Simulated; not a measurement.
# Co3B2Ce, a composed functional +U: a self-consistent calculation at fixed positions

Program: an electronic-structure code (development build), plane waves with its own PAW datasets. The cell is strained, with displaced atoms. It was generated, and needn't be a real material.

## Input

Lengths are in Å, energies in eV and positions fractional. Keys for the starting density, mixing and convergence are left out.

```yaml
crystal:
  lattice:
    - [5.14252757, -0.07339685, 0.03084922]
    - [-2.63482726, 4.61012866, -0.00027974]
    - [0.01851807, 0.01049752, 3.14584513]
  atoms:
    - { symbol: Co, position: [0.50009514, 0.00456291, 0.53421892], spin: 3.0 }
    - { symbol: Co, position: [0.52042754, 0.5037336, 0.4858692], spin: 3.0 }
    - { symbol: Co, position: [0.02037135, 0.49984046, 0.49335988], spin: 3.0 }
    - { symbol: B, position: [0.33272577, 0.67126877, 0.97499877] }
    - { symbol: B, position: [0.66209633, 0.3251888, 0.995885] }
    - { symbol: Ce, position: [0.9943762, 0.00488275, 0.00370581], spin: 1.0 }
kpoints:
  mp_grid: { grid: [4, 4, 6], shift: [0.5, 0.5, 0.5] }
magnetization:
  spin_polarized: true
scf:
  occupations: { method: fermi_dirac }
hamiltonian:
  pseudopotentials: { kind: paw }
  xc: { exchange: r2scan, correlation: pbesol }
  hubbard:
    projectors: atomic
    sites:
      - { species: Ce, l: f, u_eff: 2.58 }
      - { species: Co, l: d, u_eff: 2.58 }
basis:
  ecutwfc: 500
```

## Result

- Free energy: -22318.2740 eV per cell, -3719.7123 eV per atom (its zero depends on the PAW datasets)
- Energy extrapolated to zero smearing: -22318.2393 eV per cell
- Valence electrons: 69
- k-points at the start of the run: 48
- Spin: collinear
- Total spin moment of the cell: about 0.1 μB

Electrons near each atom are the smooth valence density's integral over a sphere (radii in Å: Co 1.39, B 1.15, Ce 1.40). The spheres may overlap, only waves up to 11 Å⁻¹ are summed, and the values aren't ionic charges. The spin moments are the program's own, from other spheres that don't overlap.

| Atom | Electrons | Spin moment, μB |
|---|---|---|
| Co 1 | 17.06 | -1.49 |
| Co 2 | 16.99 | 1.48 |
| Co 3 | 17.07 | 1.43 |
| B 4 | 2.88 | -0.03 |
| B 5 | 2.88 | -0.02 |
| Ce 6 | 9.56 | -1.05 |

Long-wave Fourier components of the smooth valence density, as its integral over the cell times exp(-iG·r), in electrons:

| h k l | d, Å | Re | Im |
|---|---|---|---|
| 0 1 0 | 4.572 | -9.13 | -0.35 |
| 1 -1 0 | 4.536 | -9.33 | 0.43 |
| 1 0 0 | 4.428 | -9.31 | 0.24 |
| 0 0 1 | 3.146 | -30.4 | 1.27 |
| 1 -2 0 | 2.655 | -6.16 | -0.88 |
| 0 1 1 | 2.600 | 14.3 | 3.79 |
| 1 -1 1 | 2.594 | 13.5 | -2.99 |
| 1 1 0 | 2.590 | -6.23 | 0.17 |
| 0 1 -1 | 2.583 | 14.3 | -3.90 |
| 1 0 1 | 2.581 | 13.7 | -2.02 |
| 1 -1 -1 | 2.576 | 13.6 | 3.47 |
| 2 -1 0 | 2.570 | -5.52 | 6.36 |
| 1 0 -1 | 2.548 | 13.2 | 2.23 |
| 0 2 0 | 2.286 | 33.5 | -1.27 |

This state isn't known to be the ground state. An open f shell has many self-consistent states, and a run often ends in a higher one.
